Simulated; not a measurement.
# TlSc6B2, a composed functional: a self-consistent calculation at fixed positions

Program: an electronic-structure code (development build), plane waves with its own PAW datasets. The cell is a crystal's, with a point defect. It was generated, and needn't be a real material.

## Input

Lengths are in Å, energies in eV and positions fractional. Keys for the starting density, mixing and convergence are left out.

```yaml
crystal:
  lattice:
    - [9.005304, 0.032696, -0.128053]
    - [0.016348, 4.641949, 0.07712]
    - [-0.064027, 0.07712, 4.648601]
  atoms:
    - { symbol: Tl, position: [0.483153, 0.051164, 0.976863] }
    - { symbol: Sc, position: [0.983884, 0.462552, 0.527] }
    - { symbol: Sc, position: [0.526045, 0.342984, 0.558198] }
    - { symbol: Sc, position: [0.249923, 0.022834, 0.455954] }
    - { symbol: Sc, position: [0.738852, 0.963229, 0.483726] }
    - { symbol: Sc, position: [0.209857, 0.501649, 0.008091] }
    - { symbol: Sc, position: [0.766476, 0.493252, 0.9661] }
    - { symbol: B, position: [0.254459, 0.460349, 0.467596] }
    - { symbol: B, position: [0.744145, 0.532942, 0.54238] }
kpoints:
  mp_grid: { grid: [2, 4, 4], shift: [0.0, 0.5, 0.0] }
magnetization:
  spin_polarized: false
scf:
  occupations: { method: fermi_dirac }
  lower_state_search: "off"
hamiltonian:
  pseudopotentials: { kind: paw }
  xc: { exchange: { rpw86: 0.18, b88: 0.82 }, correlation: lda }
basis:
  ecutwfc: 420
```

## Result

- Free energy: -24902.3092 eV per cell, -2766.9232 eV per atom (its zero depends on the PAW datasets)
- Energy extrapolated to zero smearing: -24902.1936 eV per cell
- Valence electrons: 85
- k-points at the start of the run: 16
- Spin: not polarised

Electrons near each atom are the smooth valence density's integral over a sphere (radii in Å: Tl 1.40, Sc 1.40, B 1.15). The spheres may overlap, only waves up to 11 Å⁻¹ are summed, and the values aren't ionic charges.

| Atom | Electrons |
|---|---|
| Tl 1 | 11.61 |
| Sc 2 | 9.71 |
| Sc 3 | 10.01 |
| Sc 4 | 9.77 |
| Sc 5 | 9.83 |
| Sc 6 | 9.64 |
| Sc 7 | 9.82 |
| B 8 | 2.98 |
| B 9 | 3.33 |

Long-wave Fourier components of the smooth valence density, as its integral over the cell times exp(-iG·r), in electrons:

| h k l | d, Å | Re | Im |
|---|---|---|---|
| 1 0 0 | 9.002 | -9.20 | 1.67 |
| 0 0 1 | 4.645 | -11.0 | 4.26 |
| 0 1 0 | 4.640 | -8.57 | -11.8 |
| 2 0 0 | 4.501 | -11.1 | -2.50 |
| 1 0 -1 | 4.176 | -0.88 | -0.47 |
| 1 1 0 | 4.138 | -18.0 | 4.62 |
| 1 -1 0 | 4.111 | -12.5 | -10.3 |
| 1 0 1 | 4.082 | -10.9 | -5.80 |
| 0 1 1 | 3.339 | -3.45 | -1.45 |
| 2 0 -1 | 3.279 | -0.54 | -4.39 |
| 2 1 0 | 3.244 | -0.74 | -7.06 |
| 0 1 -1 | 3.229 | -8.26 | 8.70 |
| 2 -1 0 | 3.218 | 0.67 | 11.8 |
| 2 0 1 | 3.188 | -0.95 | 7.04 |

This state isn't known to be the ground state.
